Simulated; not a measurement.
# Fe2BaP2NiMn3N, r2SCAN +U: a self-consistent calculation at fixed positions

Program: an electronic-structure code (development build), plane waves with its own PAW datasets. The cell is a stack of two films. It was generated, and needn't be a real material.

## Input

Lengths are in Å, energies in eV and positions fractional. Keys for the starting density, mixing and convergence are left out.

```yaml
crystal:
  lattice:
    - [3.841149, -0.009383, -0.196562]
    - [0.009383, -3.811094, -0.129031]
    - [-0.535724, 0.35167, 10.42486]
  atoms:
    - { symbol: Fe, position: [0.18286, 0.269853, 0.060695] }
    - { symbol: Fe, position: [0.678356, 0.760795, 0.055253] }
    - { symbol: Ba, position: [0.189313, 0.762056, 0.35199] }
    - { symbol: P, position: [0.693633, 0.260466, 0.530319] }
    - { symbol: P, position: [0.679844, 0.253879, 0.165619] }
    - { symbol: Ni, position: [0.862836, 0.470831, 0.704164] }
    - { symbol: Mn, position: [0.367518, 0.976489, 0.697528] }
    - { symbol: Mn, position: [0.362839, 0.480958, 0.889931] }
    - { symbol: Mn, position: [0.85948, 0.989833, 0.890654] }
    - { symbol: "N", position: [0.356913, 0.977737, 0.886487] }
kpoints:
  mp_grid: { grid: [5, 5, 2], shift: [0.5, 0.0, 0.5] }
magnetization:
  spin_polarized: false
scf:
  occupations: { method: cold, width: 0.0754 }
  lower_state_search: "off"
hamiltonian:
  pseudopotentials: { kind: paw }
  xc: r2scan
  hubbard:
    projectors: atomic
    sites:
      - { species: Fe, l: d, u_eff: 3.7 }
      - { species: Mn, l: d, u_eff: 1.95 }
      - { species: Ni, l: d, u_eff: 4.42 }
basis:
  ecutwfc: 500
```

## Result

- Free energy: -34378.3742 eV per cell, -3437.8374 eV per atom (its zero depends on the PAW datasets)
- Energy extrapolated to zero smearing: -34378.3758 eV per cell
- Valence electrons: 120
- k-points at the start of the run: 25
- Spin: not polarised

Electrons near each atom are the smooth valence density's integral over a sphere (radii in Å: Fe 1.40, Ba 1.40, P 1.39, Ni 1.38, Mn 1.40, N 1.02). The spheres may overlap, only waves up to 11 Å⁻¹ are summed, and the values aren't ionic charges.

| Atom | Electrons |
|---|---|
| Fe 1 | 16.42 |
| Fe 2 | 16.44 |
| Ba 3 | 7.42 |
| P 4 | 4.76 |
| P 5 | 5.15 |
| Ni 6 | 18.00 |
| Mn 7 | 14.45 |
| Mn 8 | 15.47 |
| Mn 9 | 15.40 |
| N 10 | 5.17 |

Eigenvalues of the Hubbard occupation matrices (for one spin):

- Fe 1 3d: 0.53 0.65 0.77 0.86 0.92
- Fe 2 3d: 0.50 0.64 0.77 0.89 0.91
- Ni 6 3d: 0.86 0.91 0.92 0.95 0.97
- Mn 7 3d: 0.32 0.39 0.68 0.81 0.92
- Mn 8 3d: 0.56 0.61 0.63 0.69 0.75
- Mn 9 3d: 0.52 0.59 0.64 0.71 0.77

Long-wave Fourier components of the smooth valence density, as its integral over the cell times exp(-iG·r), in electrons:

| h k l | d, Å | Re | Im |
|---|---|---|---|
| 0 0 1 | 10.366 | 37.7 | 30.8 |
| 0 0 2 | 5.183 | 2.46 | -3.97 |
| 1 0 0 | 3.826 | -1.23 | 0.21 |
| 0 1 0 | 3.805 | -0.01 | -1.59 |
| 1 0 -1 | 3.715 | 0.12 | -0.69 |
| 0 1 -1 | 3.652 | -0.15 | -0.39 |
| 0 1 1 | 3.496 | 5.13 | -1.89 |
| 1 0 1 | 3.476 | -6.24 | -1.55 |
| 0 0 3 | 3.455 | 18.8 | -14.9 |
| 1 0 -2 | 3.240 | -12.0 | -0.14 |
| 0 1 -2 | 3.170 | 10.1 | -5.76 |
| 0 1 2 | 2.973 | -3.09 | 4.89 |
| 1 0 2 | 2.938 | 4.42 | -1.75 |
| 1 0 -3 | 2.705 | 1.49 | 3.08 |

A later search on this cell and these settings reached a state 3.6 meV per atom lower, so the state above isn't the ground state.
